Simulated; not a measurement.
# Pd4Pb2Tm4, r2SCAN: a self-consistent calculation at fixed positions

Program: an electronic-structure code (development build), plane waves with its own PAW datasets. The cell is a known structure type with other elements put in, at an estimated volume. It was generated, and needn't be a real material.

## Input

Lengths are in Å, energies in eV and positions fractional. Keys for the starting density, mixing and convergence are left out.

```yaml
crystal:
  lattice:
    - [7.55756621, 0.0, 0.0]
    - [0.0, 7.55756621, 0.0]
    - [0.0, 0.0, 3.73900415]
  atoms:
    - { symbol: Pd, position: [0.3767, 0.8767, 0.0] }
    - { symbol: Pd, position: [0.1233, 0.3767, 0.0] }
    - { symbol: Pd, position: [0.6233, 0.1233, 0.0] }
    - { symbol: Pd, position: [0.8767, 0.6233, 0.0] }
    - { symbol: Pb, position: [0.0, 0.0, 0.0] }
    - { symbol: Pb, position: [0.5, 0.5, 0.0] }
    - { symbol: Tm, position: [0.1778, 0.6778, 0.5] }
    - { symbol: Tm, position: [0.3222, 0.1778, 0.5] }
    - { symbol: Tm, position: [0.8222, 0.3222, 0.5] }
    - { symbol: Tm, position: [0.6778, 0.8222, 0.5] }
kpoints:
  mp_grid: { grid: [3, 3, 5], shift: [0.0, 0.0, 0.5] }
magnetization:
  spin_polarized: false
scf:
  occupations: { method: fermi_dirac, width: 0.0565 }
hamiltonian:
  pseudopotentials: { kind: paw }
  xc: r2scan
basis:
  ecutwfc: 500
```

## Result

- Free energy: -103480.2695 eV per cell, -10348.0269 eV per atom (its zero depends on the PAW datasets)
- Energy extrapolated to zero smearing: -103479.9832 eV per cell
- Valence electrons: 192
- k-points at the start of the run: 23 (the crystal's symmetry wasn't imposed)
- Spin: not polarised

Electrons near each atom are the smooth valence density's integral over a sphere (radii in Å: Pd 1.40, Pb 1.40, Tm 1.40). The spheres may overlap, only waves up to 11 Å⁻¹ are summed, and the values aren't ionic charges.

| Atom | Electrons |
|---|---|
| Pd 1 | 17.45 |
| Pd 2 | 17.45 |
| Pd 3 | 17.45 |
| Pd 4 | 17.45 |
| Pb 5 | 12.12 |
| Pb 6 | 12.12 |
| Tm 7 | 20.93 |
| Tm 8 | 20.93 |
| Tm 9 | 20.93 |
| Tm 10 | 20.93 |

Long-wave Fourier components of the smooth valence density, as its integral over the cell times exp(-iG·r), in electrons:

| h k l | d, Å | Re | Im |
|---|---|---|---|
| 1 1 0 | 5.344 | -24.7 | 0.00 |
| 1 -1 0 | 5.344 | -24.7 | 0.00 |
| 0 2 0 | 3.779 | -24.0 | 0.00 |
| 2 0 0 | 3.779 | -24.0 | 0.00 |
| 0 0 1 | 3.739 | 2.15 | -0.01 |
| 1 2 0 | 3.380 | -11.9 | 0.00 |
| 1 -2 0 | 3.380 | 11.9 | 0.00 |
| 2 1 0 | 3.380 | 11.9 | 0.00 |
| 2 -1 0 | 3.380 | -11.9 | 0.00 |
| 1 1 1 | 3.064 | 3.32 | 0.01 |
| 1 1 -1 | 3.064 | 3.32 | -0.01 |
| 1 -1 1 | 3.064 | 3.32 | 0.01 |
| 1 -1 -1 | 3.064 | 3.32 | -0.01 |
| 2 2 0 | 2.672 | 35.5 | 0.00 |

This state isn't known to be the ground state.
